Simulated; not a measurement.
# Ba4Ce2Ga2N2, PBE: a self-consistent calculation at fixed positions

Program: an electronic-structure code (development build), plane waves with its own PAW datasets. The cell is a known structure type with other elements put in, then strained and with its atoms displaced. It was generated, and needn't be a real material.

## Input

Lengths are in Å, energies in eV and positions fractional. Keys for the starting density, mixing and convergence are left out.

```yaml
crystal:
  lattice:
    - [7.556663, 0.01024, 0.000449]
    - [0.005947, 4.389247, 0.001806]
    - [-3.139654, -0.000474, 9.179419]
  atoms:
    - { symbol: Ba, position: [0.794682, 0.251255, 0.039874] }
    - { symbol: Ba, position: [0.192333, 0.714402, 0.952166] }
    - { symbol: Ba, position: [0.799337, 0.238835, 0.610238] }
    - { symbol: Ba, position: [0.178464, 0.770937, 0.376413] }
    - { symbol: Ce, position: [0.341004, 0.261029, 0.707424] }
    - { symbol: Ce, position: [0.66041, 0.751947, 0.296131] }
    - { symbol: Ga, position: [0.454049, 0.248483, 0.240935] }
    - { symbol: Ga, position: [0.540309, 0.741819, 0.759341] }
    - { symbol: "N", position: [0.176571, 0.24817, 0.166265] }
    - { symbol: "N", position: [0.793463, 0.764032, 0.828096] }
kpoints:
  mp_grid: { grid: [3, 4, 2], shift: [0.5, 0.5, 0.0] }
magnetization:
  spin_polarized: false
scf:
  occupations: { method: fermi_dirac }
  lower_state_search: "off"
hamiltonian:
  pseudopotentials: { kind: paw }
  xc: pbe
basis:
  ecutwfc: 420
```

## Result

- Free energy: -45281.8466 eV per cell, -4528.1847 eV per atom (its zero depends on the PAW datasets)
- Energy extrapolated to zero smearing: -45281.4556 eV per cell
- Valence electrons: 100
- k-points at the start of the run: 12
- Spin: not polarised

Electrons near each atom are the smooth valence density's integral over a sphere (radii in Å: Ba 1.40, Ce 1.40, Ga 1.40, N 1.02). The spheres may overlap, only waves up to 11 Å⁻¹ are summed, and the values aren't ionic charges.

| Atom | Electrons |
|---|---|
| Ba 1 | 7.40 |
| Ba 2 | 7.39 |
| Ba 3 | 7.39 |
| Ba 4 | 7.38 |
| Ce 5 | 9.55 |
| Ce 6 | 9.54 |
| Ga 7 | 12.43 |
| Ga 8 | 12.75 |
| N 9 | 4.60 |
| N 10 | 4.70 |

Long-wave Fourier components of the smooth valence density, as its integral over the cell times exp(-iG·r), in electrons:

| h k l | d, Å | Re | Im |
|---|---|---|---|
| 0 0 1 | 9.180 | 4.15 | 0.01 |
| 1 0 0 | 7.150 | -19.6 | 0.56 |
| 1 0 -1 | 6.809 | 7.75 | 0.88 |
| 1 0 1 | 4.921 | -1.55 | -1.81 |
| 1 0 -2 | 4.598 | 27.6 | 1.19 |
| 0 0 2 | 4.590 | -28.0 | 0.77 |
| 0 1 0 | 4.389 | -0.61 | -0.18 |
| 0 1 1 | 3.961 | -13.0 | -1.63 |
| 0 1 -1 | 3.959 | 9.79 | 1.29 |
| 2 0 -1 | 3.769 | 5.57 | 0.44 |
| 1 1 0 | 3.745 | -4.61 | 1.46 |
| 1 -1 0 | 3.736 | 6.10 | 1.12 |
| 1 1 -1 | 3.693 | -10.3 | -0.17 |
| 1 -1 -1 | 3.686 | 12.0 | 0.87 |

This state isn't known to be the ground state.
